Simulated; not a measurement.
# Ni4Ho2Si4, r2SCAN: a self-consistent calculation at fixed positions

Program: an electronic-structure code (development build), plane waves with its own PAW datasets. The cell is strained, with displaced atoms. It was generated, and needn't be a real material.

## Input

Lengths are in Å, energies in eV and positions fractional. Keys for the starting density, mixing and convergence are left out.

```yaml
crystal:
  lattice:
    - [-1.967022, 5.919641, 4.774731]
    - [3.945568, 0.002966, 0.001086]
    - [1.972953, 1.973548, -4.772693]
  atoms:
    - { symbol: Ni, position: [0.382394, 0.21824, 0.892847] }
    - { symbol: Ni, position: [0.863527, 0.27165, 0.372416] }
    - { symbol: Ni, position: [0.122901, 0.678166, 0.632045] }
    - { symbol: Ni, position: [0.616331, 0.720501, 0.144027] }
    - { symbol: Ho, position: [0.008898, 0.988138, 0.998021] }
    - { symbol: Ho, position: [0.481081, 0.000987, 0.497387] }
    - { symbol: Si, position: [0.207371, 0.429799, 0.433225] }
    - { symbol: Si, position: [0.680286, 0.397677, 0.870706] }
    - { symbol: Si, position: [0.29425, 0.622477, 0.074464] }
    - { symbol: Si, position: [0.811787, 0.629001, 0.593216] }
kpoints:
  mp_grid: { grid: [3, 5, 4], shift: [0.0, 0.0, 0.0] }
magnetization:
  spin_polarized: false
scf:
  occupations: { method: fermi_dirac }
  lower_state_search: standard
hamiltonian:
  pseudopotentials: { kind: paw }
  xc: r2scan
basis:
  ecutwfc: 500
```

## Result

- Free energy: -48598.4618 eV per cell, -4859.8462 eV per atom (its zero depends on the PAW datasets)
- Energy extrapolated to zero smearing: -48598.0476 eV per cell
- Valence electrons: 130
- k-points at the start of the run: 31
- Spin: not polarised

Electrons near each atom are the smooth valence density's integral over a sphere (radii in Å: Ni 1.38, Ho 1.40, Si 1.40). The spheres may overlap, only waves up to 11 Å⁻¹ are summed, and the values aren't ionic charges.

| Atom | Electrons |
|---|---|
| Ni 1 | 17.99 |
| Ni 2 | 17.77 |
| Ni 3 | 18.10 |
| Ni 4 | 17.76 |
| Ho 5 | 19.00 |
| Ho 6 | 19.04 |
| Si 7 | 4.09 |
| Si 8 | 3.94 |
| Si 9 | 3.98 |
| Si 10 | 4.04 |

Long-wave Fourier components of the smooth valence density, as the integral over the cell of the density times exp(-iG·r), in electrons:

| h k l | d, Å | Re | Im |
|---|---|---|---|
| 1 0 0 | 7.296 | -2.02 | -2.76 |
| 0 0 1 | 4.954 | 0.01 | -1.30 |
| 1 0 -1 | 4.774 | -27.1 | -5.18 |
| 2 0 0 | 3.648 | 25.9 | 1.68 |
| 0 1 0 | 3.647 | 16.7 | 0.45 |
| 1 0 1 | 3.647 | 25.3 | 1.25 |
| 1 -1 -1 | 3.646 | 31.6 | -1.71 |
| 0 1 1 | 3.472 | 7.00 | 0.20 |
| 1 -1 0 | 3.469 | -7.09 | -4.50 |
| 2 0 -1 | 3.438 | 2.78 | -4.35 |
| 1 1 0 | 3.089 | -4.57 | -1.69 |
| 2 -1 -1 | 3.085 | 7.43 | -6.38 |
| 1 1 1 | 2.792 | -22.5 | -5.12 |
| 2 -1 0 | 2.788 | -21.8 | 7.91 |

This state isn't known to be the ground state. Spin polarisation was switched off, and a magnetic state may lie much lower.
